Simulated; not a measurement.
# BeB, a composed functional: a self-consistent calculation at fixed positions

Program: an electronic-structure code (development build), plane waves with its own PAW datasets. The cell is a crystal's, with a point defect. It was generated, and needn't be a real material.

## Input

Lengths are in Å, energies in eV and positions fractional. Keys for the starting density, mixing and convergence are left out.

```yaml
crystal:
  lattice:
    - [0.040597, 2.371534, 2.417393]
    - [2.272655, 0.073087, 2.384903]
    - [2.325184, 2.391573, 0.020558]
  atoms:
    - { symbol: Be, position: [0.246401, 0.261024, 0.244847] }
    - { symbol: B, position: [0.007106, 0.993478, 0.016322] }
kpoints:
  mp_grid: { grid: [4, 5, 4], shift: [0, 0, 0] }
magnetization:
  spin_polarized: false
scf:
  occupations: { method: fermi_dirac }
hamiltonian:
  pseudopotentials: { kind: paw }
  xc: { preset: r2scan0, exx: 0.144 }
basis:
  ecutwfc: 500
```

## Result

The hybrid ran on the mesh above. Its free energy and density were then corrected to a 7×7×7 mesh, by adding the change that an r2SCAN run showed between the two meshes.

- Free energy: -246.2324 eV per cell, -123.1162 eV per atom (its zero depends on the PAW datasets)
- Valence electrons: 5
- k-points at the start of the run: 42
- Spin: not polarised

Electrons near each atom are the smooth valence density's integral over a sphere (radii in Å: Be 1.31, B 1.15). The spheres may overlap, only waves up to 11 Å⁻¹ are summed, and the values aren't ionic charges.

| Atom | Electrons |
|---|---|
| Be 1 | 1.96 |
| B 2 | 2.43 |

Long-wave Fourier components of the smooth valence density, as its integral over the cell times exp(-iG·r), in electrons:

| h k l | d, Å | Re | Im |
|---|---|---|---|
| 1 1 1 | 2.750 | 1.05 | 0.24 |
| 0 0 1 | 2.720 | 1.08 | -0.48 |
| 1 0 0 | 2.685 | 1.03 | -0.38 |
| 0 1 0 | 2.637 | 0.92 | -0.23 |
| 1 1 0 | 2.390 | 0.55 | 0.04 |
| 1 0 1 | 2.343 | 0.52 | -0.14 |
| 0 1 1 | 2.277 | 0.51 | -0.02 |
| 2 1 1 | 1.692 | 0.07 | -0.02 |
| 1 1 2 | 1.667 | 0.12 | -0.03 |
| 0 1 -1 | 1.655 | 0.07 | 0.03 |
| 1 0 -1 | 1.654 | 0.14 | 0.01 |
| 1 2 1 | 1.644 | 0.03 | 0.01 |
| 1 -1 0 | 1.601 | 0.06 | -0.02 |
| 2 2 1 | 1.444 | -0.03 | 0.10 |

This state isn't known to be the ground state.
